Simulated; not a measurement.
# Y3Si6, a composed functional: a self-consistent calculation at fixed positions

Program: an electronic-structure code (development build), plane waves with its own PAW datasets. The cell is a slab in vacuum. It was generated, and needn't be a real material.

## Input

Lengths are in Å, energies in eV and positions fractional. Keys for the starting density, mixing and convergence are left out.

```yaml
crystal:
  lattice:
    - [3.798146, 0.0, 0.0]
    - [0.005288, -4.152281, 0.0]
    - [0.0, 0.0, 20.71922]
  atoms:
    - { symbol: "Y", position: [0.594584, 0.10545, 0.120941] }
    - { symbol: "Y", position: [0.084682, 0.996841, 0.28148] }
    - { symbol: "Y", position: [0.556656, 0.030935, 0.45256] }
    - { symbol: Si, position: [0.073201, 0.500256, 0.080091] }
    - { symbol: Si, position: [0.590125, 0.474529, 0.237108] }
    - { symbol: Si, position: [0.0813, 0.492669, 0.394864] }
    - { symbol: Si, position: [0.604248, 0.496415, 0.01884] }
    - { symbol: Si, position: [0.106751, 0.508335, 0.185935] }
    - { symbol: Si, position: [0.569634, 0.466441, 0.344411] }
kpoints:
  mp_grid: { grid: [5, 4, 1], shift: [0.5, 0.5, 0.0] }
magnetization:
  spin_polarized: false
scf:
  occupations: { method: fermi_dirac, width: 0.1296 }
  lower_state_search: "off"
hamiltonian:
  pseudopotentials: { kind: paw }
  xc: { exchange: { rpw86: 0.7, b88: 0.3 }, correlation: lyp }
basis:
  ecutwfc: 420
```

## Result

- Free energy: -15508.9781 eV per cell, -1723.2198 eV per atom (its zero depends on the PAW datasets)
- Energy extrapolated to zero smearing: -15508.8188 eV per cell
- Valence electrons: 57
- k-points at the start of the run: 10
- Spin: not polarised

Electrons near each atom are the smooth valence density's integral over a sphere (radii in Å: Y 1.40, Si 1.40). The spheres may overlap, only waves up to 11 Å⁻¹ are summed, and the values aren't ionic charges.

| Atom | Electrons |
|---|---|
| Y 1 | 9.16 |
| Y 2 | 9.06 |
| Y 3 | 8.87 |
| Si 4 | 3.95 |
| Si 5 | 4.10 |
| Si 6 | 3.79 |
| Si 7 | 3.39 |
| Si 8 | 4.13 |
| Si 9 | 4.03 |

Long-wave Fourier components of the smooth valence density, as its integral over the cell times exp(-iG·r), in electrons:

| h k l | d, Å | Re | Im |
|---|---|---|---|
| 0 0 1 | 20.719 | -0.68 | -36.6 |
| 0 0 2 | 10.360 | -1.59 | -0.67 |
| 0 0 3 | 6.906 | -2.74 | -10.2 |
| 0 0 4 | 5.180 | -0.16 | 0.41 |
| 0 1 0 | 4.152 | 7.08 | -6.54 |
| 0 0 5 | 4.144 | -7.57 | -7.80 |
| 0 1 1 | 4.071 | -9.82 | -6.30 |
| 0 1 -1 | 4.071 | -1.79 | 3.03 |
| 0 1 2 | 3.854 | -3.10 | 0.17 |
| 0 1 -2 | 3.854 | 3.06 | -2.28 |
| 1 0 0 | 3.798 | -5.80 | 2.60 |
| 1 0 1 | 3.736 | 0.43 | 1.52 |
| 1 0 -1 | 3.736 | 1.10 | 1.57 |
| 1 0 2 | 3.566 | -6.36 | 7.17 |

This state isn't known to be the ground state.
